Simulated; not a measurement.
# Cs2NaGeBr6, PBE: a self-consistent calculation at fixed positions

Program: an electronic-structure code (development build), plane waves with its own PAW datasets. The cell is a known structure type with other elements put in, then strained and with its atoms displaced. It was generated, and needn't be a real material.

## Input

Lengths are in Å, energies in eV and positions fractional. Keys for the starting density, mixing and convergence are left out.

```yaml
crystal:
  lattice:
    - [0.059312, 5.35018, 5.32746]
    - [5.37228, 0.072878, 5.313895]
    - [5.410221, 5.374555, 0.034936]
  atoms:
    - { symbol: Cs, position: [0.229781, 0.25987, 0.281497] }
    - { symbol: Cs, position: [0.73835, 0.734178, 0.76939] }
    - { symbol: Na, position: [0.482398, 0.526069, 0.49064] }
    - { symbol: Ge, position: [0.995692, 0.999774, 0.008261] }
    - { symbol: Br, position: [0.239499, 0.752355, 0.794132] }
    - { symbol: Br, position: [0.740173, 0.242694, 0.775551] }
    - { symbol: Br, position: [0.756561, 0.215378, 0.270996] }
    - { symbol: Br, position: [0.240612, 0.747303, 0.23818] }
    - { symbol: Br, position: [0.768102, 0.777475, 0.212101] }
    - { symbol: Br, position: [0.242654, 0.223896, 0.758059] }
kpoints:
  mp_grid: { grid: [3, 3, 3], shift: [0.5, 0.0, 0.5] }
magnetization:
  spin_polarized: false
scf:
  occupations: { method: fermi_dirac }
  lower_state_search: "off"
hamiltonian:
  pseudopotentials: { kind: paw }
  xc: pbe
basis:
  ecutwfc: 420
```

## Result

- Free energy: -33833.5978 eV per cell, -3383.3598 eV per atom (its zero depends on the PAW datasets)
- Energy extrapolated to zero smearing: -33833.5514 eV per cell
- Valence electrons: 83
- k-points at the start of the run: 14
- Spin: not polarised

Electrons near each atom are the smooth valence density's integral over a sphere (radii in Å: Cs 1.40, Na 1.40, Ge 1.40, Br 1.40). The spheres may overlap, only waves up to 11 Å⁻¹ are summed, and the values aren't ionic charges.

| Atom | Electrons |
|---|---|
| Cs 1 | 6.70 |
| Cs 2 | 6.70 |
| Na 3 | 8.34 |
| Ge 4 | 12.94 |
| Br 5 | 6.16 |
| Br 6 | 6.12 |
| Br 7 | 6.13 |
| Br 8 | 6.16 |
| Br 9 | 6.18 |
| Br 10 | 6.14 |

Long-wave Fourier components of the smooth valence density, as its integral over the cell times exp(-iG·r), in electrons:

| h k l | d, Å | Re | Im |
|---|---|---|---|
| 1 1 1 | 6.219 | 9.48 | -0.41 |
| 0 0 1 | 6.164 | 7.62 | -1.08 |
| 1 0 0 | 6.128 | 6.23 | -0.53 |
| 0 1 0 | 6.107 | 6.75 | 1.39 |
| 0 1 1 | 5.361 | 18.6 | 2.20 |
| 1 0 1 | 5.325 | 18.0 | 0.17 |
| 1 1 0 | 5.303 | 18.6 | 1.07 |
| 1 1 2 | 3.813 | 18.7 | 1.42 |
| 1 2 1 | 3.777 | 18.7 | -1.41 |
| 2 1 1 | 3.775 | 18.4 | -0.28 |
| 1 0 -1 | 3.763 | 18.4 | 3.53 |
| 1 -1 0 | 3.744 | 18.0 | 3.16 |
| 0 1 -1 | 3.741 | 18.1 | 3.04 |
| 1 2 2 | 3.250 | 1.79 | 0.78 |

This state isn't known to be the ground state.
